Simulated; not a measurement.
# KAg2PTe4, a composed functional: a self-consistent calculation at fixed positions

Program: an electronic-structure code (development build), plane waves with its own PAW datasets. The cell is a known structure type with other elements put in, then strained and with its atoms displaced. It was generated, and needn't be a real material.

## Input

Lengths are in Å, energies in eV and positions fractional. Keys for the starting density, mixing and convergence are left out.

```yaml
crystal:
  lattice:
    - [-3.7076, 3.707827, 4.557315]
    - [3.708984, -3.706077, 4.557017]
    - [3.705358, 3.703834, -4.555891]
  atoms:
    - { symbol: K, position: [0.471281, 0.481404, 0.987068] }
    - { symbol: Ag, position: [0.730683, 0.218799, 0.489185] }
    - { symbol: Ag, position: [0.243582, 0.739654, 0.495071] }
    - { symbol: P, position: [0.978097, 0.975549, 0.980886] }
    - { symbol: Te, position: [0.329179, 0.356961, 0.401159] }
    - { symbol: Te, position: [0.686254, 0.039502, 0.997059] }
    - { symbol: Te, position: [0.986185, 0.978346, 0.669244] }
    - { symbol: Te, position: [0.044678, 0.668806, 0.986218] }
kpoints:
  mp_grid: { grid: [3, 3, 4], shift: [0.5, 0.5, 0.5] }
magnetization:
  spin_polarized: false
scf:
  occupations: { method: cold, width: 0.1134 }
  lower_state_search: "off"
hamiltonian:
  pseudopotentials: { kind: paw }
  xc: { exchange: r2scan, correlation: pbe }
basis:
  ecutwfc: 500
```

## Result

- Free energy: -45486.9287 eV per cell, -5685.8661 eV per atom (its zero depends on the PAW datasets)
- Energy extrapolated to zero smearing: -45486.9287 eV per cell
- Valence electrons: 116
- k-points at the start of the run: 18
- Spin: not polarised

Electrons near each atom are the smooth valence density's integral over a sphere (radii in Å: K 1.40, Ag 1.40, P 1.39, Te 1.40). The spheres may overlap, only waves up to 11 Å⁻¹ are summed, and the values aren't ionic charges.

| Atom | Electrons |
|---|---|
| K 1 | 7.83 |
| Ag 2 | 17.91 |
| Ag 3 | 17.99 |
| P 4 | 5.38 |
| Te 5 | 14.14 |
| Te 6 | 14.37 |
| Te 7 | 14.36 |
| Te 8 | 14.29 |

Long-wave Fourier components of the smooth valence density, as its integral over the cell times exp(-iG·r), in electrons:

| h k l | d, Å | Re | Im |
|---|---|---|---|
| 0 1 0 | 5.753 | 9.96 | -0.30 |
| 1 0 0 | 5.751 | 9.81 | -2.97 |
| 1 0 -1 | 5.751 | 11.4 | 0.63 |
| 0 1 -1 | 5.749 | 10.4 | -0.37 |
| 1 -1 0 | 5.243 | -13.5 | 4.90 |
| 0 0 1 | 5.240 | -13.2 | 4.58 |
| 1 1 -1 | 4.557 | -30.9 | -2.58 |
| 1 -1 -1 | 3.707 | 6.12 | -6.01 |
| 1 -1 1 | 3.706 | 10.4 | 3.36 |
| 2 0 -1 | 3.440 | 31.9 | -29.1 |
| 1 1 0 | 3.439 | 36.4 | 40.7 |
| 0 2 -1 | 3.439 | 30.9 | -26.5 |
| 1 1 -2 | 3.438 | 33.7 | 39.2 |
| 1 -2 0 | 3.117 | -13.6 | 20.6 |

This state isn't known to be the ground state.
